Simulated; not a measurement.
# Gd2MnSi2, PBE: a self-consistent calculation at fixed positions

Program: an electronic-structure code (development build), plane waves with its own PAW datasets. The cell is a crystal's, with a point defect. It was generated, and needn't be a real material.

## Input

Lengths are in Å, energies in eV and positions fractional. Keys for the starting density, mixing and convergence are left out.

```yaml
crystal:
  lattice:
    - [4.107686, 0.005485, -0.007978]
    - [0.005485, 4.119546, 0.003425]
    - [-0.014224, 0.006107, 7.347992]
  atoms:
    - { symbol: Gd, position: [0.26485, 0.276101, 0.659717] }
    - { symbol: Gd, position: [0.728775, 0.862007, 0.37215] }
    - { symbol: Mn, position: [0.243634, 0.724298, 0.007589] }
    - { symbol: Si, position: [0.340662, 0.221269, 0.260681] }
    - { symbol: Si, position: [0.782486, 0.769957, 0.72783] }
kpoints:
  mp_grid: { grid: [5, 5, 3], shift: [0.5, 0.5, 0.0] }
magnetization:
  spin_polarized: false
scf:
  occupations: { method: fermi_dirac }
  lower_state_search: "off"
hamiltonian:
  pseudopotentials: { kind: paw }
  xc: pbe
basis:
  ecutwfc: 420
```

## Result

- Free energy: -23818.1666 eV per cell, -4763.6333 eV per atom (its zero depends on the PAW datasets)
- Energy extrapolated to zero smearing: -23817.2959 eV per cell
- Valence electrons: 59
- k-points at the start of the run: 38
- Spin: not polarised

Electrons near each atom are the smooth valence density's integral over a sphere (radii in Å: Gd 1.40, Mn 1.40, Si 1.40). The spheres may overlap, only waves up to 11 Å⁻¹ are summed, and the values aren't ionic charges.

| Atom | Electrons |
|---|---|
| Gd 1 | 15.88 |
| Gd 2 | 16.10 |
| Mn 3 | 13.94 |
| Si 4 | 3.40 |
| Si 5 | 3.27 |

Long-wave Fourier components of the smooth valence density, as its integral over the cell times exp(-iG·r), in electrons:

| h k l | d, Å | Re | Im |
|---|---|---|---|
| 0 0 1 | 7.348 | -6.58 | 1.31 |
| 0 1 0 | 4.120 | 5.11 | 9.02 |
| 1 0 0 | 4.108 | -3.25 | -11.8 |
| 0 0 2 | 3.674 | 2.53 | -0.26 |
| 0 1 1 | 3.596 | 7.53 | 3.78 |
| 1 0 -1 | 3.591 | -12.9 | -14.9 |
| 0 1 -1 | 3.591 | -20.1 | 18.5 |
| 1 0 1 | 3.579 | 17.3 | -11.8 |
| 1 1 0 | 2.913 | -10.3 | 10.8 |
| 1 -1 0 | 2.905 | 8.40 | 8.70 |
| 0 1 2 | 2.744 | -16.1 | 21.2 |
| 1 0 -2 | 2.744 | 20.0 | -5.24 |
| 0 1 -2 | 2.740 | 13.4 | 5.39 |
| 1 0 2 | 2.733 | -17.7 | -6.56 |

This state isn't known to be the ground state.
